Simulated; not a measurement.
# TeRb2Cl6, PBEsol: a self-consistent calculation at fixed positions

Program: an electronic-structure code (development build), plane waves with its own PAW datasets. The cell is strained, with displaced atoms. It was generated, and needn't be a real material.

## Input

Lengths are in Å, energies in eV and positions fractional. Keys for the starting density, mixing and convergence are left out.

```yaml
crystal:
  lattice:
    - [-0.006255, 5.099889, 5.090597]
    - [5.100576, -0.00297, 5.087312]
    - [5.106633, 5.10266, -0.009026]
  atoms:
    - { symbol: Te, position: [0.030244, 0.006916, 0.998764] }
    - { symbol: Rb, position: [0.200851, 0.239935, 0.286004] }
    - { symbol: Rb, position: [0.743129, 0.748019, 0.766] }
    - { symbol: Cl, position: [0.751119, 0.280948, 0.229329] }
    - { symbol: Cl, position: [0.270242, 0.753144, 0.245003] }
    - { symbol: Cl, position: [0.219903, 0.758585, 0.777532] }
    - { symbol: Cl, position: [0.701786, 0.251741, 0.764867] }
    - { symbol: Cl, position: [0.236491, 0.263759, 0.796518] }
    - { symbol: Cl, position: [0.759833, 0.742423, 0.283118] }
kpoints:
  mp_grid: { grid: [3, 3, 3], shift: [0.5, 0.5, 0.5] }
magnetization:
  spin_polarized: false
scf:
  occupations: { method: fermi_dirac }
  lower_state_search: "off"
hamiltonian:
  pseudopotentials: { kind: paw }
  xc: pbesol
basis:
  ecutwfc: 420
```

## Result

- Free energy: -19711.1778 eV per cell, -2190.1309 eV per atom (its zero depends on the PAW datasets)
- Energy extrapolated to zero smearing: -19711.1778 eV per cell
- Valence electrons: 76
- k-points at the start of the run: 14
- Spin: not polarised

Electrons near each atom are the smooth valence density's integral over a sphere (radii in Å: Te 1.40, Rb 1.40, Cl 1.28). The spheres may overlap, only waves up to 11 Å⁻¹ are summed, and the values aren't ionic charges.

| Atom | Electrons |
|---|---|
| Te 1 | 13.91 |
| Rb 2 | 7.44 |
| Rb 3 | 7.43 |
| Cl 4 | 6.17 |
| Cl 5 | 6.17 |
| Cl 6 | 6.21 |
| Cl 7 | 6.12 |
| Cl 8 | 6.22 |
| Cl 9 | 6.14 |

Long-wave Fourier components of the smooth valence density, as the integral over the cell of the density times exp(-iG·r), in electrons:

| h k l | d, Å | Re | Im |
|---|---|---|---|
| 0 0 1 | 5.897 | 15.5 | -0.02 |
| 1 0 0 | 5.893 | 14.4 | -1.95 |
| 0 1 0 | 5.888 | 12.1 | -0.51 |
| 1 1 1 | 5.883 | 9.20 | -2.80 |
| 0 1 1 | 5.107 | 10.5 | -0.67 |
| 1 0 1 | 5.103 | 10.2 | -4.97 |
| 1 1 0 | 5.093 | 10.3 | -5.15 |
| 1 0 -1 | 3.611 | 11.3 | -0.92 |
| 1 -1 0 | 3.610 | 12.0 | -2.66 |
| 1 1 2 | 3.610 | 10.6 | -7.10 |
| 0 1 -1 | 3.607 | 11.7 | -1.54 |
| 2 1 1 | 3.603 | 11.3 | -0.68 |
| 1 2 1 | 3.602 | 11.8 | 2.28 |
| 0 1 2 | 3.081 | 10.3 | -0.84 |

This state isn't known to be the ground state.
